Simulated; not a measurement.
# Cd3Cu, a composed functional: a self-consistent calculation at fixed positions

Program: an electronic-structure code (development build), plane waves with its own PAW datasets. The cell is a known structure type with other elements put in, then strained and with its atoms displaced. It was generated, and needn't be a real material.

## Input

Lengths are in Å, energies in eV and positions fractional. Keys for the starting density, mixing and convergence are left out.

```yaml
crystal:
  lattice:
    - [-0.009335, 3.549044, 3.576688]
    - [3.553466, 0.006023, 3.56133]
    - [3.549349, 3.529569, 0.01014]
  atoms:
    - { symbol: Cd, position: [0.269677, 0.257067, 0.222968] }
    - { symbol: Cd, position: [0.75294, 0.758312, 0.769659] }
    - { symbol: Cu, position: [0.005956, 0.993655, 0.992706] }
    - { symbol: Cd, position: [0.549039, 0.476, 0.485906] }
kpoints:
  mp_grid: { grid: [5, 5, 5], shift: [0.5, 0.5, 0.5] }
magnetization:
  spin_polarized: false
scf:
  occupations: { method: fermi_dirac, width: 0.1128 }
  lower_state_search: "off"
hamiltonian:
  pseudopotentials: { kind: paw }
  xc: { exchange: r2scan, correlation: pbe }
basis:
  ecutwfc: 500
```

## Result

- Free energy: -31433.0273 eV per cell, -7858.2568 eV per atom (its zero depends on the PAW datasets)
- Energy extrapolated to zero smearing: -31432.9985 eV per cell
- Valence electrons: 79
- k-points at the start of the run: 63
- Spin: not polarised

Electrons near each atom are the smooth valence density's integral over a sphere (radii in Å: Cd 1.40, Cu 1.40). The spheres may overlap, only waves up to 11 Å⁻¹ are summed, and the values aren't ionic charges.

| Atom | Electrons |
|---|---|
| Cd 1 | 18.65 |
| Cd 2 | 18.65 |
| Cu 3 | 18.11 |
| Cd 4 | 18.68 |

Long-wave Fourier components of the smooth valence density, as its integral over the cell times exp(-iG·r), in electrons:

| h k l | d, Å | Re | Im |
|---|---|---|---|
| 1 0 0 | 4.119 | -0.51 | 4.35 |
| 1 1 1 | 4.104 | -2.65 | 2.19 |
| 0 1 0 | 4.095 | 0.73 | -1.74 |
| 0 0 1 | 4.088 | 5.13 | -0.55 |
| 1 1 0 | 3.564 | 0.79 | 1.26 |
| 0 1 1 | 3.556 | 0.60 | 5.63 |
| 1 0 1 | 3.536 | 0.55 | -1.69 |
| 2 1 1 | 2.519 | 47.4 | -8.08 |
| 1 0 -1 | 2.519 | 47.0 | -7.81 |
| 1 2 1 | 2.515 | 48.0 | -1.22 |
| 1 -1 0 | 2.512 | 47.1 | -6.75 |
| 1 1 2 | 2.503 | 47.5 | -0.17 |
| 0 1 -1 | 2.501 | 48.0 | -1.00 |
| 2 1 0 | 2.153 | 5.06 | 3.72 |

This state isn't known to be the ground state.
